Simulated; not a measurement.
# Zn5Ir8B2, a composed functional: a self-consistent calculation at fixed positions

Program: an electronic-structure code (development build), plane waves with its own PAW datasets. The system is an isolated atom, molecule or cluster in a periodic box.

## Input

Lengths are in Å, energies in eV and positions fractional. Keys for the starting density, mixing and convergence are left out.

```yaml
crystal:
  lattice:
    - [13.790657, 0.0, 0.0]
    - [0.0, 13.140666, 0.0]
    - [0.0, 0.0, 13.391803]
  atoms:
    - { symbol: Zn, position: [0.386054465, 0.328985954, 0.458297097] }
    - { symbol: Zn, position: [0.403934816, 0.605921469, 0.354100673] }
    - { symbol: Ir, position: [0.492585262, 0.42108228, 0.312470773] }
    - { symbol: Ir, position: [0.303433483, 0.507769226, 0.50493812] }
    - { symbol: Zn, position: [0.498432829, 0.499672997, 0.497105974] }
    - { symbol: Ir, position: [0.587920375, 0.318442525, 0.455571517] }
    - { symbol: Ir, position: [0.400828302, 0.406447243, 0.643601315] }
    - { symbol: B, position: [0.37047107, 0.565235257, 0.637390949] }
    - { symbol: B, position: [0.631390796, 0.436468085, 0.355772044] }
    - { symbol: Zn, position: [0.590396191, 0.399148353, 0.639684526] }
    - { symbol: Ir, position: [0.60109425, 0.595538186, 0.350263926] }
    - { symbol: Ir, position: [0.418915158, 0.681557475, 0.54059139] }
    - { symbol: Zn, position: [0.613474845, 0.671938939, 0.539653455] }
    - { symbol: Ir, position: [0.696566517, 0.485681565, 0.499061418] }
    - { symbol: Ir, position: [0.5062996, 0.575292693, 0.687529227] }
kpoints:
  mp_grid: { grid: [1, 1, 1], shift: [0.0, 0.0, 0.0] }
magnetization:
  spin_polarized: false
scf:
  occupations: { method: fermi_dirac }
  lower_state_search: "off"
hamiltonian:
  pseudopotentials: { kind: paw }
  xc: { exchange: r2scan, correlation: pbe }
basis:
  ecutwfc: 500
```

## Result

- Free energy: -112484.2175 eV per cell, -7498.9478 eV per atom (its zero depends on the PAW datasets)
- Energy extrapolated to zero smearing: -112483.8882 eV per cell
- Valence electrons: 202
- k-points at the start of the run: 1
- Spin: not polarised

Electrons near each atom are the smooth valence density's integral over a sphere (radii in Å: Zn 1.40, Ir 1.40, B 1.15). The spheres may overlap, only waves up to 11 Å⁻¹ are summed, and the values aren't ionic charges.

| Atom | Electrons |
|---|---|
| Zn 1 | 11.10 |
| Zn 2 | 11.10 |
| Ir 3 | 15.91 |
| Ir 4 | 15.83 |
| Zn 5 | 11.48 |
| Ir 6 | 15.83 |
| Ir 7 | 15.90 |
| B 8 | 3.13 |
| B 9 | 3.03 |
| Zn 10 | 11.23 |
| Ir 11 | 15.80 |
| Ir 12 | 15.85 |
| Zn 13 | 11.07 |
| Ir 14 | 15.78 |
| Ir 15 | 15.93 |

Long-wave Fourier components of the smooth valence density, as its integral over the cell times exp(-iG·r), in electrons:

| h k l | d, Å | Re | Im |
|---|---|---|---|
| 1 0 0 | 13.791 | -152 | 0.19 |
| 0 0 1 | 13.392 | -150 | -1.06 |
| 0 1 0 | 13.141 | -150 | -0.52 |
| 1 0 1 | 9.607 | 116 | 0.60 |
| 1 0 -1 | 9.607 | 99.6 | -0.80 |
| 1 1 0 | 9.513 | 112 | 0.07 |
| 1 -1 0 | 9.513 | 109 | 0.12 |
| 0 1 1 | 9.379 | 105 | 1.05 |
| 0 1 -1 | 9.379 | 112 | 0.57 |
| 1 1 1 | 7.756 | -79.3 | -0.71 |
| 1 1 -1 | 7.756 | -75.3 | 0.06 |
| 1 -1 1 | 7.756 | -83.7 | 0.10 |
| 1 -1 -1 | 7.756 | -60.9 | -0.19 |
| 2 0 0 | 6.895 | 53.2 | 0.00 |

This state isn't known to be the ground state.
